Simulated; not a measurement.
# Nb4Se4I3Cl, a composed functional: a self-consistent calculation at fixed positions

Program: an electronic-structure code (development build), plane waves with its own PAW datasets. The cell is a crystal's, with a point defect. It was generated, and needn't be a real material.

## Input

Lengths are in Å, energies in eV and positions fractional. Keys for the starting density, mixing and convergence are left out.

```yaml
crystal:
  lattice:
    - [-0.01744, 5.246753, 5.261255]
    - [5.281197, -0.007854, 5.251669]
    - [5.270159, 5.226128, 0.003185]
  atoms:
    - { symbol: Nb, position: [0.394105, 0.400466, 0.408042] }
    - { symbol: Nb, position: [0.796217, 0.402406, 0.40043] }
    - { symbol: Nb, position: [0.403313, 0.400223, 0.796075] }
    - { symbol: Nb, position: [0.393986, 0.80437, 0.394542] }
    - { symbol: Se, position: [0.630471, 0.619895, 0.615233] }
    - { symbol: Se, position: [0.133625, 0.622665, 0.623001] }
    - { symbol: Se, position: [0.624648, 0.617077, 0.136339] }
    - { symbol: Se, position: [0.617241, 0.137333, 0.629591] }
    - { symbol: I, position: [0.13623, 0.130395, 0.115631] }
    - { symbol: Cl, position: [0.617958, 0.124392, 0.129692] }
    - { symbol: I, position: [0.127446, 0.129493, 0.618621] }
    - { symbol: I, position: [0.127275, 0.617863, 0.131749] }
kpoints:
  mp_grid: { grid: [3, 3, 3], shift: [0.5, 0.5, 0.5] }
magnetization:
  spin_polarized: false
scf:
  occupations: { method: gaussian, width: 0.0186 }
  lower_state_search: "off"
hamiltonian:
  pseudopotentials: { kind: paw }
  xc:
    exchange: { pbe: { weight: 1.0, kappa: 1.253, mu: 0.255 } }
    correlation: lyp
basis:
  ecutwfc: 420
```

## Result

- Free energy: -64032.1434 eV per cell, -5336.0120 eV per atom (its zero depends on the PAW datasets)
- Energy extrapolated to zero smearing: -64032.1431 eV per cell
- Valence electrons: 174
- k-points at the start of the run: 14
- Spin: not polarised

Electrons near each atom are the smooth valence density's integral over a sphere (radii in Å: Nb 1.40, Se 1.40, I 1.40, Cl 1.28). The spheres may overlap, only waves up to 11 Å⁻¹ are summed, and the values aren't ionic charges.

| Atom | Electrons |
|---|---|
| Nb 1 | 11.79 |
| Nb 2 | 11.87 |
| Nb 3 | 11.81 |
| Nb 4 | 11.71 |
| Se 5 | 15.58 |
| Se 6 | 15.65 |
| Se 7 | 15.62 |
| Se 8 | 15.67 |
| I 9 | 15.27 |
| Cl 10 | 6.23 |
| I 11 | 15.26 |
| I 12 | 15.26 |

Long-wave Fourier components of the smooth valence density, as its integral over the cell times exp(-iG·r), in electrons:

| h k l | d, Å | Re | Im |
|---|---|---|---|
| 1 0 0 | 6.092 | -18.2 | -17.6 |
| 0 1 0 | 6.077 | -31.5 | -5.74 |
| 1 1 1 | 6.065 | -31.3 | 4.50 |
| 0 0 1 | 6.060 | -30.7 | -4.24 |
| 0 1 1 | 5.284 | 17.3 | 8.28 |
| 1 1 0 | 5.255 | 11.8 | -8.20 |
| 1 0 1 | 5.240 | 13.3 | -8.19 |
| 1 -1 0 | 3.731 | 10.7 | -2.33 |
| 1 0 -1 | 3.728 | 11.0 | -0.22 |
| 1 2 1 | 3.724 | -3.60 | 0.99 |
| 2 1 1 | 3.715 | 10.9 | 1.21 |
| 1 1 2 | 3.711 | -3.43 | -1.96 |
| 0 1 -1 | 3.706 | -4.03 | -1.50 |
| 1 -1 -1 | 3.189 | 9.77 | -2.81 |

This state isn't known to be the ground state.
